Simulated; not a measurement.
# Ag4Se8In4, r2SCAN: a self-consistent calculation at fixed positions

Program: an electronic-structure code (development build), plane waves with its own PAW datasets. The cell is a slab in vacuum. It was generated, and needn't be a real material.

## Input

Lengths are in Å, energies in eV and positions fractional. Keys for the starting density, mixing and convergence are left out.

```yaml
crystal:
  lattice:
    - [11.706347, 0.0, 0.0]
    - [1.548127, 6.05096, 0.0]
    - [0.0, 0.0, 23.35469975]
  atoms:
    - { symbol: Ag, position: [0.140257, 0.936405, 0.39799414] }
    - { symbol: Ag, position: [0.617737, 0.695554, 0.53865392] }
    - { symbol: Ag, position: [0.537287, 0.724508, 0.36395244] }
    - { symbol: Ag, position: [0.986602, 0.508734, 0.49942005] }
    - { symbol: Se, position: [0.18727, 0.146084, 0.48565967] }
    - { symbol: Se, position: [0.655559, 0.914055, 0.63604756] }
    - { symbol: Se, position: [0.336516, 0.576682, 0.37546114] }
    - { symbol: Se, position: [0.80638, 0.333178, 0.52335442] }
    - { symbol: Se, position: [0.95747, 0.752403, 0.41528757] }
    - { symbol: Se, position: [0.417848, 0.539572, 0.55468448] }
    - { symbol: Se, position: [0.57337, 0.975507, 0.45078471] }
    - { symbol: Se, position: [0.038846, 0.751443, 0.58781515] }
    - { symbol: In, position: [0.369758, 0.332802, 0.4650206] }
    - { symbol: In, position: [0.850199, 0.076468, 0.60902233] }
    - { symbol: In, position: [0.755714, 0.116847, 0.43004638] }
    - { symbol: In, position: [0.227718, 0.89929, 0.5769701] }
kpoints:
  mp_grid: { grid: [2, 3, 1], shift: [0.0, 0.5, 0.0] }
magnetization:
  spin_polarized: false
scf:
  occupations: { method: fermi_dirac }
  lower_state_search: "off"
hamiltonian:
  pseudopotentials: { kind: paw }
  xc: r2scan
efield:
  axis: 3
  dipole_correction: true
  amplitude: 0.201
basis:
  ecutwfc: 500
```

## Result

- Free energy: -96688.4707 eV per cell, -6043.0294 eV per atom (its zero depends on the PAW datasets)
- Energy extrapolated to zero smearing: -96688.3638 eV per cell
- Valence electrons: 256
- k-points at the start of the run: 4
- Spin: not polarised

Electrons near each atom are the smooth valence density's integral over a sphere (radii in Å: Ag 1.40, Se 1.40, In 1.40). The spheres may overlap, only waves up to 11 Å⁻¹ are summed, and the values aren't ionic charges.

| Atom | Electrons |
|---|---|
| Ag 1 | 17.92 |
| Ag 2 | 17.92 |
| Ag 3 | 17.86 |
| Ag 4 | 18.01 |
| Se 5 | 15.03 |
| Se 6 | 14.76 |
| Se 7 | 14.95 |
| Se 8 | 15.05 |
| Se 9 | 14.94 |
| Se 10 | 14.93 |
| Se 11 | 15.02 |
| Se 12 | 14.97 |
| In 13 | 11.36 |
| In 14 | 11.31 |
| In 15 | 11.30 |
| In 16 | 11.30 |

Long-wave Fourier components of the smooth valence density, as its integral over the cell times exp(-iG·r), in electrons:

| h k l | d, Å | Re | Im |
|---|---|---|---|
| 0 0 1 | 23.355 | -221 | -12.8 |
| 0 0 2 | 11.677 | 133 | 17.4 |
| 1 0 0 | 11.341 | -3.26 | 4.46 |
| 1 0 1 | 10.202 | -21.1 | 6.15 |
| 1 0 -1 | 10.202 | 17.7 | -12.4 |
| 1 0 2 | 8.136 | 37.2 | -10.1 |
| 1 0 -2 | 8.136 | -14.3 | 11.6 |
| 0 0 3 | 7.785 | -38.1 | -10.6 |
| 1 0 3 | 6.418 | -30.8 | 2.43 |
| 1 0 -3 | 6.418 | 0.04 | -3.61 |
| 0 1 0 | 6.051 | 13.0 | 49.9 |
| 1 1 0 | 5.991 | 13.5 | 1.10 |
| 0 1 1 | 5.858 | 0.00 | -27.9 |
| 0 1 -1 | 5.858 | -13.7 | -41.4 |

This state isn't known to be the ground state.
